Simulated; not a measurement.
# Fe4As4S4, a composed functional: a self-consistent calculation at fixed positions

Program: an electronic-structure code (development build), plane waves with its own PAW datasets. The cell matches entry 2104752 of the Crystallography Open Database, at 0.985 times its volume per atom.

## Input

Lengths are in Å, energies in eV and positions fractional. Keys for the starting density, mixing and convergence are left out.

```yaml
crystal:
  lattice:
    - [5.71512725, 0.0, 0.0]
    - [0.0, 5.6419388, 0.0]
    - [-2.17492586, 0.0, 5.33215911]
  atoms:
    - { symbol: Fe, position: [0.272, 0.0, 0.289] }
    - { symbol: Fe, position: [0.728, 0.0, 0.711] }
    - { symbol: Fe, position: [0.275, 0.502, 0.787] }
    - { symbol: Fe, position: [0.725, 0.498, 0.213] }
    - { symbol: As, position: [0.154, 0.371, 0.363] }
    - { symbol: As, position: [0.846, 0.629, 0.637] }
    - { symbol: As, position: [0.155, 0.129, 0.863] }
    - { symbol: As, position: [0.845, 0.871, 0.137] }
    - { symbol: S, position: [0.346, 0.63, 0.175] }
    - { symbol: S, position: [0.654, 0.37, 0.825] }
    - { symbol: S, position: [0.343, 0.869, 0.675] }
    - { symbol: S, position: [0.657, 0.131, 0.325] }
kpoints:
  mp_grid: { grid: [4, 3, 4], shift: [0.0, 0.5, 0.5] }
magnetization:
  spin_polarized: false
scf:
  occupations: { method: methfessel_paxton, width: 0.0264 }
  lower_state_search: "off"
hamiltonian:
  pseudopotentials: { kind: paw }
  xc:
    exchange: { pbe: { weight: 1.0, kappa: 0.764, mu: 0.2174 } }
    correlation: pbe
basis:
  ecutwfc: 420
```

## Result

- Free energy: -40945.5240 eV per cell, -3412.1270 eV per atom (its zero depends on the PAW datasets)
- Energy extrapolated to zero smearing: -40945.5240 eV per cell
- Valence electrons: 148
- k-points at the start of the run: 24
- Spin: not polarised

Electrons near each atom are the smooth valence density's integral over a sphere (radii in Å: Fe 1.40, As 1.40, S 1.32). The spheres may overlap, only waves up to 11 Å⁻¹ are summed, and the values aren't ionic charges.

| Atom | Electrons |
|---|---|
| Fe 1 | 16.45 |
| Fe 2 | 16.45 |
| Fe 3 | 16.49 |
| Fe 4 | 16.49 |
| As 5 | 14.32 |
| As 6 | 14.32 |
| As 7 | 14.31 |
| As 8 | 14.31 |
| S 9 | 5.59 |
| S 10 | 5.59 |
| S 11 | 5.59 |
| S 12 | 5.59 |

Long-wave Fourier components of the smooth valence density, as its integral over the cell times exp(-iG·r), in electrons:

| h k l | d, Å | Re | Im |
|---|---|---|---|
| 0 1 0 | 5.642 | -0.04 | 0.00 |
| 0 0 1 | 5.332 | -0.35 | 0.00 |
| 1 0 0 | 5.292 | 10.7 | 0.00 |
| 1 0 -1 | 4.761 | -0.37 | 0.00 |
| 0 1 1 | 3.875 | 3.71 | 0.00 |
| 0 1 -1 | 3.875 | 4.41 | 0.00 |
| 1 1 0 | 3.860 | -18.1 | 0.00 |
| 1 -1 0 | 3.860 | 19.1 | 0.00 |
| 1 1 -1 | 3.639 | 38.1 | 0.00 |
| 1 -1 -1 | 3.639 | 38.0 | 0.00 |
| 1 0 1 | 3.200 | -0.06 | 0.00 |
| 1 0 -2 | 2.853 | -39.9 | 0.00 |
| 2 0 -1 | 2.834 | 1.06 | 0.00 |
| 0 2 0 | 2.821 | 41.6 | 0.00 |

This state isn't known to be the ground state.
